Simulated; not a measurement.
# SrAuO3Ca2H2I2, PBE: a self-consistent calculation at fixed positions

Program: an electronic-structure code (development build), plane waves with its own PAW datasets. The cell is a stack of two films. It was generated, and needn't be a real material.

## Input

Lengths are in Å, energies in eV and positions fractional. Keys for the starting density, mixing and convergence are left out.

```yaml
crystal:
  lattice:
    - [3.973383, 0.012655, 0.010672]
    - [0.012655, 3.982417, 0.033878]
    - [0.036471, 0.115774, 13.631132]
  atoms:
    - { symbol: Sr, position: [0.299834, 0.002589, 0.067266] }
    - { symbol: Au, position: [0.773992, 0.521889, 0.209813] }
    - { symbol: O, position: [0.291788, 0.49294, 0.209881] }
    - { symbol: O, position: [0.788841, 0.014907, 0.208171] }
    - { symbol: O, position: [0.780721, 0.48392, 0.06802] }
    - { symbol: Ca, position: [0.046099, 0.106546, 0.732701] }
    - { symbol: Ca, position: [0.565314, 0.591574, 0.515727] }
    - { symbol: H, position: [0.073602, 0.590714, 0.629784] }
    - { symbol: H, position: [0.575426, 0.103445, 0.62831] }
    - { symbol: I, position: [0.061012, 0.111403, 0.402593] }
    - { symbol: I, position: [0.572934, 0.589699, 0.850217] }
kpoints:
  mp_grid: { grid: [5, 5, 2], shift: [0.0, 0.5, 0.5] }
magnetization:
  spin_polarized: false
scf:
  occupations: { method: fermi_dirac }
  lower_state_search: "off"
hamiltonian:
  pseudopotentials: { kind: paw }
  xc: pbe
total_charge: -1
basis:
  ecutwfc: 420
```

## Result

- Free energy: -37079.9196 eV per cell, -3370.9018 eV per atom (its zero depends on the PAW datasets)
- Energy extrapolated to zero smearing: -37079.8623 eV per cell
- Valence electrons: 104
- k-points at the start of the run: 25
- Spin: not polarised

Electrons near each atom are the smooth valence density's integral over a sphere (radii in Å: Sr 1.40, Au 1.40, O 0.95, Ca 1.40, H 0.66, I 1.40). The spheres may overlap, only waves up to 11 Å⁻¹ are summed, and the values aren't ionic charges.

| Atom | Electrons |
|---|---|
| Sr 1 | 8.03 |
| Au 2 | 18.55 |
| O 3 | 5.70 |
| O 4 | 5.71 |
| O 5 | 5.63 |
| Ca 6 | 8.45 |
| Ca 7 | 8.41 |
| H 8 | 0.63 |
| H 9 | 0.64 |
| I 10 | 15.16 |
| I 11 | 15.20 |

Long-wave Fourier components of the smooth valence density, as its integral over the cell times exp(-iG·r), in electrons:

| h k l | d, Å | Re | Im |
|---|---|---|---|
| 0 0 1 | 13.630 | 5.98 | -20.1 |
| 0 0 2 | 6.815 | -15.3 | -1.43 |
| 0 0 3 | 4.543 | -26.6 | -5.29 |
| 0 1 0 | 3.982 | -14.4 | -1.38 |
| 1 0 0 | 3.973 | 1.83 | 14.8 |
| 0 1 1 | 3.840 | -16.3 | 10.7 |
| 1 0 1 | 3.820 | -2.92 | -3.64 |
| 1 0 -1 | 3.809 | -18.0 | 18.4 |
| 0 1 -1 | 3.805 | -6.23 | 3.01 |
| 0 1 2 | 3.464 | 8.53 | 6.01 |
| 1 0 2 | 3.440 | -1.38 | -10.4 |
| 1 0 -2 | 3.425 | -12.0 | -9.66 |
| 0 1 -2 | 3.413 | 6.58 | -3.34 |
| 0 0 4 | 3.407 | 2.58 | 9.84 |

This state isn't known to be the ground state.
